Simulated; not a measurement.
# Cl9Li2Tm4, r2SCAN: a self-consistent calculation at fixed positions

Program: an electronic-structure code (development build), plane waves with its own PAW datasets. The cell is a crystal's, with a point defect. It was generated, and needn't be a real material.

## Input

Lengths are in Å, energies in eV and positions fractional. Keys for the starting density, mixing and convergence are left out.

```yaml
crystal:
  lattice:
    - [-0.080587, 6.281805, -0.016666]
    - [7.710429, -3.235574, -0.003133]
    - [0.703258, 0.009678, -7.275229]
  atoms:
    - { symbol: Cl, position: [0.29006, 0.468941, 0.67081] }
    - { symbol: Cl, position: [0.845152, 0.562895, 0.794827] }
    - { symbol: Cl, position: [0.725745, 0.563856, 0.335448] }
    - { symbol: Cl, position: [0.140934, 0.454832, 0.174921] }
    - { symbol: Cl, position: [0.503901, 0.834894, 0.91576] }
    - { symbol: Cl, position: [0.761177, 0.190172, 0.602163] }
    - { symbol: Cl, position: [0.49796, 0.194918, 0.080017] }
    - { symbol: Cl, position: [0.294102, 0.798642, 0.415175] }
    - { symbol: Cl, position: [0.946193, 0.008191, 0.22726] }
    - { symbol: Li, position: [0.510803, 0.496279, 0.007393] }
    - { symbol: Li, position: [0.006096, 0.512841, 0.486002] }
    - { symbol: Tm, position: [0.670215, 0.783747, 0.573237] }
    - { symbol: Tm, position: [0.860092, 0.209315, 0.936975] }
    - { symbol: Tm, position: [0.329327, 0.210879, 0.412696] }
    - { symbol: Tm, position: [0.139666, 0.781729, 0.056419] }
kpoints:
  mp_grid: { grid: [3, 3, 3], shift: [0.5, 0.0, 0.0] }
magnetization:
  spin_polarized: false
scf:
  occupations: { method: fermi_dirac }
  lower_state_search: standard
hamiltonian:
  pseudopotentials: { kind: paw }
  xc: r2scan
basis:
  ecutwfc: 500
```

## Result

- Free energy: -61883.1004 eV per cell, -4125.5400 eV per atom (its zero depends on the PAW datasets)
- Energy extrapolated to zero smearing: -61882.4923 eV per cell
- Valence electrons: 161
- k-points at the start of the run: 14
- Spin: not polarised

Electrons near each atom are the smooth valence density's integral over a sphere (radii in Å: Cl 1.28, Li 1.40, Tm 1.40). The spheres may overlap, only waves up to 11 Å⁻¹ are summed, and the values aren't ionic charges.

| Atom | Electrons |
|---|---|
| Cl 1 | 6.28 |
| Cl 2 | 6.28 |
| Cl 3 | 6.31 |
| Cl 4 | 6.29 |
| Cl 5 | 6.37 |
| Cl 6 | 6.30 |
| Cl 7 | 6.36 |
| Cl 8 | 6.30 |
| Cl 9 | 6.29 |
| Li 10 | 2.61 |
| Li 11 | 3.02 |
| Tm 12 | 20.86 |
| Tm 13 | 20.96 |
| Tm 14 | 20.82 |
| Tm 15 | 20.96 |

Long-wave Fourier components of the smooth valence density, as its integral over the cell times exp(-iG·r), in electrons:

| h k l | d, Å | Re | Im |
|---|---|---|---|
| 0 1 0 | 7.632 | 6.00 | 1.84 |
| 0 0 1 | 7.274 | 2.07 | -5.99 |
| 1 -1 0 | 5.861 | -2.80 | 4.04 |
| 1 0 0 | 5.756 | 3.79 | 2.66 |
| 0 1 1 | 5.543 | -0.73 | -7.49 |
| 0 1 -1 | 5.026 | 8.10 | 2.55 |
| 1 -1 -1 | 4.638 | -14.0 | 4.99 |
| 1 0 1 | 4.608 | 0.19 | -4.65 |
| 1 -1 1 | 4.493 | -65.9 | -6.75 |
| 1 0 -1 | 4.425 | 58.9 | 2.42 |
| 1 -2 0 | 4.004 | -4.99 | 4.70 |
| 1 1 0 | 3.905 | -2.16 | 1.19 |
| 0 2 0 | 3.816 | -53.4 | -5.40 |
| 0 0 2 | 3.637 | 40.6 | 0.27 |

This state isn't known to be the ground state.
